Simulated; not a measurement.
# Sm2O2Cl2, r2SCAN: a self-consistent calculation at fixed positions

Program: an electronic-structure code (development build), plane waves with its own PAW datasets. The cell matches entry 9009181 of the Crystallography Open Database, at 0.979 times its volume per atom.

## Input

Lengths are in Å, energies in eV and positions fractional. Keys for the starting density, mixing and convergence are left out.

```yaml
crystal:
  lattice:
    - [3.953281, 0.0, 0.0]
    - [0.0, 3.953281, 0.0]
    - [0.0, 0.0, 6.672526]
  atoms:
    - { symbol: Sm, position: [0.0, 0.5, 0.17] }
    - { symbol: Sm, position: [0.5, 0.0, 0.83] }
    - { symbol: O, position: [0.0, 0.0, 0.0] }
    - { symbol: O, position: [0.5, 0.5, 0.0] }
    - { symbol: Cl, position: [0.0, 0.5, 0.63] }
    - { symbol: Cl, position: [0.5, 0.0, 0.37] }
kpoints:
  mp_grid: { grid: [5, 5, 3], shift: [0.5, 0.5, 0.5] }
magnetization:
  spin_polarized: false
scf:
  occupations: { method: fermi_dirac, width: 0.0173 }
hamiltonian:
  pseudopotentials: { kind: paw }
  xc: r2scan
basis:
  ecutwfc: 500
```

## Result

- Free energy: -19824.3046 eV per cell, -3304.0508 eV per atom (its zero depends on the PAW datasets)
- Energy extrapolated to zero smearing: -19824.2949 eV per cell
- Valence electrons: 58
- k-points at the start of the run: 38 (the crystal's symmetry wasn't imposed)
- Spin: not polarised

Electrons near each atom are the smooth valence density's integral over a sphere (radii in Å: Sm 1.40, O 0.95, Cl 1.28). The spheres may overlap, only waves up to 11 Å⁻¹ are summed, and the values aren't ionic charges.

| Atom | Electrons |
|---|---|
| Sm 1 | 13.73 |
| Sm 2 | 13.73 |
| O 3 | 5.77 |
| O 4 | 5.77 |
| Cl 5 | 6.28 |
| Cl 6 | 6.28 |

Long-wave Fourier components of the smooth valence density, as its integral over the cell times exp(-iG·r), in electrons:

| h k l | d, Å | Re | Im |
|---|---|---|---|
| 0 0 1 | 6.673 | 16.3 | 0.00 |
| 0 1 1 | 3.401 | 0.00 | 10.8 |
| 0 1 -1 | 3.401 | 0.00 | -10.8 |
| 1 0 1 | 3.401 | 0.00 | -10.8 |
| 1 0 -1 | 3.401 | 0.00 | 10.8 |
| 0 0 2 | 3.336 | -0.92 | 0.00 |
| 1 1 0 | 2.795 | -13.7 | 0.00 |
| 1 -1 0 | 2.795 | -13.7 | 0.00 |
| 1 1 1 | 2.578 | 4.85 | 0.00 |
| 1 1 -1 | 2.578 | 4.85 | 0.00 |
| 1 -1 1 | 2.578 | 4.88 | 0.00 |
| 1 -1 -1 | 2.578 | 4.87 | 0.00 |
| 0 1 2 | 2.550 | 0.00 | 17.6 |
| 0 1 -2 | 2.550 | 0.00 | -17.6 |

This state isn't known to be the ground state.
